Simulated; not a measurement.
# Ca2H2Br2, PBE: a self-consistent calculation at fixed positions

Program: an electronic-structure code (development build), plane waves with its own PAW datasets. The cell is strained, with displaced atoms. It was generated, and needn't be a real material.

## Input

Lengths are in Å, energies in eV and positions fractional. Keys for the starting density, mixing and convergence are left out.

```yaml
crystal:
  lattice:
    - [3.770733, 0.03006, -0.097315]
    - [0.03006, 3.633232, -0.059891]
    - [-0.199549, -0.122808, 7.75238]
  atoms:
    - { symbol: Ca, position: [0.972429, 0.507422, 0.140674] }
    - { symbol: Ca, position: [0.535045, 0.968483, 0.863987] }
    - { symbol: H, position: [0.032236, 0.979426, 0.996542] }
    - { symbol: H, position: [0.499569, 0.490074, 0.997601] }
    - { symbol: Br, position: [0.010857, 0.480768, 0.656597] }
    - { symbol: Br, position: [0.507086, 0.001717, 0.318187] }
kpoints:
  mp_grid: { grid: [5, 5, 3], shift: [0.0, 0.5, 0.5] }
magnetization:
  spin_polarized: false
scf:
  occupations: { method: cold, width: 0.1966 }
  lower_state_search: "off"
hamiltonian:
  pseudopotentials: { kind: paw }
  xc: pbe
basis:
  ecutwfc: 420
```

## Result

- Free energy: -9239.0434 eV per cell, -1539.8406 eV per atom (its zero depends on the PAW datasets)
- Energy extrapolated to zero smearing: -9239.0434 eV per cell
- Valence electrons: 36
- k-points at the start of the run: 38
- Spin: not polarised

Electrons near each atom are the smooth valence density's integral over a sphere (radii in Å: Ca 1.40, H 0.66, Br 1.40). The spheres may overlap, only waves up to 11 Å⁻¹ are summed, and the values aren't ionic charges.

| Atom | Electrons |
|---|---|
| Ca 1 | 8.59 |
| Ca 2 | 8.57 |
| H 3 | 0.72 |
| H 4 | 0.73 |
| Br 5 | 6.11 |
| Br 6 | 6.15 |

Long-wave Fourier components of the smooth valence density, as its integral over the cell times exp(-iG·r), in electrons:

| h k l | d, Å | Re | Im |
|---|---|---|---|
| 0 0 1 | 7.742 | 7.45 | -0.58 |
| 0 0 2 | 3.871 | -4.75 | -0.61 |
| 1 0 0 | 3.767 | 0.04 | 2.32 |
| 0 1 0 | 3.631 | -0.11 | 1.14 |
| 1 0 -1 | 3.457 | -0.79 | 4.48 |
| 0 1 -1 | 3.329 | 0.90 | -1.93 |
| 1 0 1 | 3.321 | -0.44 | -1.64 |
| 0 1 1 | 3.248 | 0.13 | 4.50 |
| 1 0 -2 | 2.771 | 0.81 | 13.8 |
| 0 1 -2 | 2.691 | 0.69 | -13.8 |
| 1 1 0 | 2.634 | -12.7 | -0.52 |
| 1 0 2 | 2.633 | -0.17 | -13.8 |
| 0 1 2 | 2.607 | -1.24 | 13.2 |
| 1 -1 0 | 2.595 | -11.9 | 1.10 |

This state isn't known to be the ground state.
